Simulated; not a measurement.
# Mg4Ti4O12, PBE +U: a self-consistent calculation at fixed positions

Program: an electronic-structure code (development build), plane waves with its own PAW datasets. The cell matches entry 9003758 of the Crystallography Open Database, at 1.020 times its volume per atom.

## Input

Lengths are in Å, energies in eV and positions fractional. Keys for the starting density, mixing and convergence are left out.

```yaml
crystal:
  lattice:
    - [5.08763857, 2.93734118, 9.32700854]
    - [-2.54381929, 1.46867059, 4.66350427]
    - [0.0, -2.93735125, 4.66350427]
  atoms:
    - { symbol: Mg, position: [0.177815, 0.35563, 0.35563] }
    - { symbol: Mg, position: [0.677815, 0.35563, 0.35563] }
    - { symbol: Mg, position: [0.322185, 0.64437, 0.64437] }
    - { symbol: Mg, position: [0.822185, 0.64437, 0.64437] }
    - { symbol: Ti, position: [0.07248, 0.14496, 0.14496] }
    - { symbol: Ti, position: [0.57248, 0.14496, 0.14496] }
    - { symbol: Ti, position: [0.42752, 0.85504, 0.85504] }
    - { symbol: Ti, position: [0.92752, 0.85504, 0.85504] }
    - { symbol: O, position: [0.281155, 0.95231, 0.22461] }
    - { symbol: O, position: [0.781155, 0.95231, 0.22461] }
    - { symbol: O, position: [0.112305, 0.56231, 0.95231] }
    - { symbol: O, position: [0.612305, 0.56231, 0.95231] }
    - { symbol: O, position: [0.476155, 0.22461, 0.56231] }
    - { symbol: O, position: [0.976155, 0.22461, 0.56231] }
    - { symbol: O, position: [0.218845, 0.04769, 0.77539] }
    - { symbol: O, position: [0.718845, 0.04769, 0.77539] }
    - { symbol: O, position: [0.387695, 0.43769, 0.04769] }
    - { symbol: O, position: [0.887695, 0.43769, 0.04769] }
    - { symbol: O, position: [0.023845, 0.77539, 0.43769] }
    - { symbol: O, position: [0.523845, 0.77539, 0.43769] }
kpoints:
  mp_grid: { grid: [2, 4, 4], shift: [0.5, 0.0, 0.0] }
magnetization:
  spin_polarized: true
scf:
  occupations: { method: fermi_dirac, width: 0.1395 }
hamiltonian:
  pseudopotentials: { kind: paw }
  xc: pbe
  hubbard:
    projectors: all-electron-ortho-atomic
    sites: [{ species: Ti, l: d, u_eff: 2.55 }]
basis:
  ecutwfc: 420
```

## Result

- Free energy: -24523.7721 eV per cell, -1226.1886 eV per atom (its zero depends on the PAW datasets)
- Energy extrapolated to zero smearing: -24523.7721 eV per cell
- Valence electrons: 160
- k-points at the start of the run: 16
- Spin: collinear, with every site's spin moment under 0.01 μB

Electrons near each atom are the smooth valence density's integral over a sphere (radii in Å: Mg 1.40, Ti 1.40, O 0.95). The spheres may overlap, only waves up to 11 Å⁻¹ are summed, and the values aren't ionic charges.

| Atom | Electrons |
|---|---|
| Mg 1 | 9.52 |
| Mg 2 | 9.52 |
| Mg 3 | 9.52 |
| Mg 4 | 9.52 |
| Ti 5 | 11.94 |
| Ti 6 | 11.94 |
| Ti 7 | 11.94 |
| Ti 8 | 11.94 |
| O 9 | 5.78 |
| O 10 | 5.78 |
| O 11 | 5.78 |
| O 12 | 5.78 |
| O 13 | 5.78 |
| O 14 | 5.78 |
| O 15 | 5.78 |
| O 16 | 5.78 |
| O 17 | 5.78 |
| O 18 | 5.78 |
| O 19 | 5.78 |
| O 20 | 5.78 |

Long-wave Fourier components of the smooth valence density, as its integral over the cell times exp(-iG·r), in electrons:

| h k l | d, Å | Re | Im |
|---|---|---|---|
| 2 1 1 | 4.663 | -7.99 | 0.00 |
| 0 1 0 | 4.202 | 5.77 | 0.00 |
| 2 0 0 | 4.202 | 5.77 | 0.00 |
| 0 0 1 | 4.202 | 5.77 | 0.00 |
| 2 0 1 | 3.728 | -22.1 | 0.00 |
| 0 1 1 | 3.728 | -22.1 | 0.00 |
| 2 1 0 | 3.728 | -22.1 | 0.00 |
| 2 1 2 | 2.739 | -42.2 | 0.00 |
| 2 2 1 | 2.739 | -42.2 | 0.00 |
| 4 1 1 | 2.739 | -42.2 | 0.00 |
| 2 -1 0 | 2.544 | 28.1 | 0.00 |
| 0 1 -1 | 2.544 | 28.1 | 0.00 |
| 2 0 -1 | 2.544 | 28.1 | 0.00 |
| 2 2 2 | 2.362 | -1.41 | 0.00 |

This state isn't known to be the ground state.
